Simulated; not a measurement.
# Pd3B6Gd2, PBE: a self-consistent calculation at fixed positions

Program: an electronic-structure code (development build), plane waves with its own PAW datasets. The cell is a known structure type with other elements put in, then strained and with its atoms displaced. It was generated, and needn't be a real material.

## Input

Lengths are in Å, energies in eV and positions fractional. Keys for the starting density, mixing and convergence are left out.

```yaml
crystal:
  lattice:
    - [3.863418, 4.360706, 0.019316]
    - [4.168389, -4.631047, -0.14235]
    - [0.05554, -0.064693, -3.662599]
  atoms:
    - { symbol: Pd, position: [0.23762, 0.225653, 0.994216] }
    - { symbol: Pd, position: [0.751007, 0.762703, 0.996005] }
    - { symbol: B, position: [0.403165, 0.062174, 0.514674] }
    - { symbol: B, position: [0.602598, 0.940869, 0.49326] }
    - { symbol: B, position: [0.076217, 0.413169, 0.503255] }
    - { symbol: B, position: [0.924152, 0.60073, 0.505928] }
    - { symbol: B, position: [0.372336, 0.391125, 0.486427] }
    - { symbol: B, position: [0.641233, 0.624679, 0.485183] }
    - { symbol: Gd, position: [0.255894, 0.741367, 0.988115] }
    - { symbol: Gd, position: [0.71822, 0.26033, 0.986004] }
    - { symbol: Pd, position: [0.025824, 0.015758, 0.497886] }
kpoints:
  mp_grid: { grid: [3, 3, 5], shift: [0.0, 0.5, 0.5] }
magnetization:
  spin_polarized: false
scf:
  occupations: { method: fermi_dirac }
  lower_state_search: "off"
hamiltonian:
  pseudopotentials: { kind: paw }
  xc: pbe
basis:
  ecutwfc: 420
```

## Result

- Free energy: -40507.3223 eV per cell, -3682.4838 eV per atom (its zero depends on the PAW datasets)
- Energy extrapolated to zero smearing: -40506.5017 eV per cell
- Valence electrons: 108
- k-points at the start of the run: 23
- Spin: not polarised

Electrons near each atom are the smooth valence density's integral over a sphere (radii in Å: Pd 1.40, B 1.15, Gd 1.40). The spheres may overlap, only waves up to 11 Å⁻¹ are summed, and the values aren't ionic charges.

| Atom | Electrons |
|---|---|
| Pd 1 | 17.82 |
| Pd 2 | 17.77 |
| B 3 | 3.31 |
| B 4 | 3.22 |
| B 5 | 3.20 |
| B 6 | 3.30 |
| B 7 | 2.96 |
| B 8 | 3.18 |
| Gd 9 | 15.97 |
| Gd 10 | 15.95 |
| Pd 11 | 17.66 |

Long-wave Fourier components of the smooth valence density, as its integral over the cell times exp(-iG·r), in electrons:

| h k l | d, Å | Re | Im |
|---|---|---|---|
| 0 1 0 | 6.186 | 14.7 | -1.12 |
| 1 0 0 | 5.789 | 10.5 | -2.60 |
| 1 -1 0 | 4.486 | 16.6 | -3.36 |
| 1 1 0 | 4.008 | 4.04 | -3.34 |
| 0 0 1 | 3.660 | 26.8 | 2.52 |
| 0 1 1 | 3.215 | -8.31 | 1.15 |
| 1 0 -1 | 3.095 | -11.7 | 1.76 |
| 0 2 0 | 3.093 | -29.0 | -4.02 |
| 1 0 1 | 3.092 | -11.5 | 1.46 |
| 0 1 -1 | 3.089 | -8.81 | 1.07 |
| 2 0 0 | 2.894 | -29.0 | -8.45 |
| 1 -1 -1 | 2.884 | -8.73 | 0.41 |
| 1 -2 0 | 2.865 | 17.3 | 0.55 |
| 1 -1 1 | 2.790 | -7.76 | -2.30 |

This state isn't known to be the ground state.
